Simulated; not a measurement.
# Sb4Nb2, RPBE: a self-consistent calculation at fixed positions

Program: an electronic-structure code (development build), plane waves with its own PAW datasets. The cell is a crystal's, with a point defect. It was generated, and needn't be a real material.

## Input

Lengths are in Å, energies in eV and positions fractional. Keys for the starting density, mixing and convergence are left out.

```yaml
crystal:
  lattice:
    - [-0.051848, 3.373382, 0.067762]
    - [5.425605, -1.759664, 0.000322]
    - [-1.075769, 1.565847, -7.039415]
  atoms:
    - { symbol: Sb, position: [0.465148, 0.706798, 0.835071] }
    - { symbol: Nb, position: [0.607861, 0.25758, 0.077761] }
    - { symbol: Sb, position: [0.745694, 0.22568, 0.542805] }
    - { symbol: Sb, position: [0.135715, 0.785495, 0.43256] }
    - { symbol: Nb, position: [0.155657, 0.14219, 0.820252] }
    - { symbol: Sb, position: [0.837222, 0.916464, 0.214483] }
kpoints:
  mp_grid: { grid: [6, 4, 3], shift: [0.5, 0.0, 0.0] }
magnetization:
  spin_polarized: false
scf:
  occupations: { method: fermi_dirac }
  lower_state_search: "off"
hamiltonian:
  pseudopotentials: { kind: paw }
  xc: rpbe
basis:
  ecutwfc: 420
```

## Result

- Free energy: -35084.5577 eV per cell, -5847.4263 eV per atom (its zero depends on the PAW datasets)
- Energy extrapolated to zero smearing: -35084.4990 eV per cell
- Valence electrons: 86
- k-points at the start of the run: 36
- Spin: not polarised

Electrons near each atom are the smooth valence density's integral over a sphere (radii in Å: Sb 1.40, Nb 1.40). The spheres may overlap, only waves up to 11 Å⁻¹ are summed, and the values aren't ionic charges.

| Atom | Electrons |
|---|---|
| Sb 1 | 13.12 |
| Nb 2 | 11.60 |
| Sb 3 | 13.39 |
| Sb 4 | 13.52 |
| Nb 5 | 11.84 |
| Sb 6 | 13.68 |

Long-wave Fourier components of the smooth valence density, as its integral over the cell times exp(-iG·r), in electrons:

| h k l | d, Å | Re | Im |
|---|---|---|---|
| 0 0 1 | 7.062 | -0.32 | 1.55 |
| 0 1 0 | 5.334 | 18.0 | -0.63 |
| 0 1 -1 | 4.611 | -7.26 | 3.34 |
| 0 1 1 | 3.972 | 4.53 | -10.6 |
| 0 0 2 | 3.531 | 0.84 | 6.48 |
| 0 1 -2 | 3.178 | 12.3 | -9.86 |
| 1 -1 1 | 3.170 | 6.08 | 6.84 |
| 1 0 0 | 3.162 | 0.09 | 6.63 |
| 1 -1 0 | 3.158 | -3.10 | 0.99 |
| 1 0 1 | 3.051 | -0.51 | -9.05 |
| 0 1 2 | 2.756 | -22.5 | -10.8 |
| 1 0 -1 | 2.745 | -20.6 | 7.65 |
| 1 -1 2 | 2.684 | -25.8 | -7.83 |
| 0 2 0 | 2.667 | -25.0 | -1.52 |

This state isn't known to be the ground state.
